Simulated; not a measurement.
# O2Gd2F2, PBE +U with spin-orbit coupling: a self-consistent calculation at fixed positions

Program: an electronic-structure code (development build), plane waves with its own PAW datasets. The cell is a known structure type with other elements put in, at an estimated volume. It was generated, and needn't be a real material.

## Input

Lengths are in Å, energies in eV and positions fractional. Keys for the starting density, mixing and convergence are left out.

```yaml
crystal:
  lattice:
    - [1.94613453, 3.37079512, 0.0]
    - [-1.94613453, 3.37079512, 0.0]
    - [0.0, -2.24719609, 6.44688237]
  atoms:
    - { symbol: O, position: [0.1218, 0.1218, 0.3654] }
    - { symbol: O, position: [0.8782, 0.8782, 0.6346] }
    - { symbol: Gd, position: [0.2424, 0.2424, 0.7272], spin: 7, spin_axis: [0.0, -0.32915, 0.94428] }
    - { symbol: Gd, position: [0.7576, 0.7576, 0.2728], spin: -7, spin_axis: [0.0, -0.32915, 0.94428] }
    - { symbol: F, position: [0.3701, 0.3701, 0.1103] }
    - { symbol: F, position: [0.6299, 0.6299, 0.8897] }
kpoints:
  mp_grid: { grid: [5, 5, 3], shift: [0.0, 0.0, 0.0] }
magnetization:
  noncollinear: true
  spin_orbit: true
scf:
  occupations: { method: fermi_dirac }
hamiltonian:
  pseudopotentials: { kind: paw_fr }
  xc: pbe
  hubbard:
    projectors: all-electron-ortho-atomic
    sites: [{ species: Gd, l: f, u_eff: 2.51 }]
basis:
  ecutwfc: 420
```

## Result

- Free energy: -21448.3350 eV per cell, -3574.7225 eV per atom (its zero depends on the PAW datasets)
- Energy extrapolated to zero smearing: -21448.3350 eV per cell
- Valence electrons: 62
- k-points at the start of the run: 40
- Spin: spinor wavefunctions
- Total spin moment of the cell: about (0.0, 0.0, 0.0) μB

Electrons near each atom are the smooth valence density's integral over a sphere (radii in Å: O 0.95, Gd 1.40, F 0.96). The spheres may overlap, only waves up to 11 Å⁻¹ are summed, and the values aren't ionic charges. The spin moments are the program's own, under a smooth weight round each atom that overlaps its neighbours', so an atom can show some of a neighbour's spin and they needn't add up to the total.

| Atom | Electrons | Spin moment (x, y, z), μB |
|---|---|---|
| O 1 | 5.72 | 0.00, 0.09, -0.01 |
| O 2 | 5.72 | 0.00, -0.09, 0.01 |
| Gd 3 | 15.72 | 0.00, -6.61, 0.62 |
| Gd 4 | 15.72 | 0.00, 6.61, -0.62 |
| F 5 | 6.74 | 0.00, 0.04, 0.00 |
| F 6 | 6.74 | 0.00, -0.04, 0.00 |

Eigenvalues of the Hubbard occupation matrices (spin and orbital together):

- Gd 3 4f: 0.01 0.01 0.01 0.01 0.01 0.01 0.02 1.00 1.00 1.00 1.00 1.00 1.00 1.00
- Gd 4 4f: 0.01 0.01 0.01 0.01 0.01 0.01 0.02 1.00 1.00 1.00 1.00 1.00 1.00 1.00

Long-wave Fourier components of the smooth valence density, as its integral over the cell times exp(-iG·r), in electrons:

| h k l | d, Å | Re | Im |
|---|---|---|---|
| 0 0 1 | 6.447 | -1.80 | 0.00 |
| 0 1 0 | 3.321 | 0.23 | 0.00 |
| 1 0 0 | 3.321 | 0.23 | 0.00 |
| 1 1 -1 | 3.321 | 0.23 | 0.00 |
| 0 0 2 | 3.223 | -20.3 | 0.00 |
| 0 1 -1 | 3.183 | -22.1 | 0.00 |
| 1 0 -1 | 3.183 | -22.1 | 0.00 |
| 1 1 0 | 3.183 | -22.1 | 0.00 |
| 0 1 1 | 2.765 | -0.08 | 0.00 |
| 1 0 1 | 2.765 | -0.08 | 0.00 |
| 1 1 -2 | 2.765 | -0.08 | 0.00 |
| 0 1 -2 | 2.541 | 3.84 | 0.00 |
| 1 0 -2 | 2.541 | 3.84 | 0.00 |
| 1 1 1 | 2.541 | 3.84 | 0.00 |

This state isn't known to be the ground state.
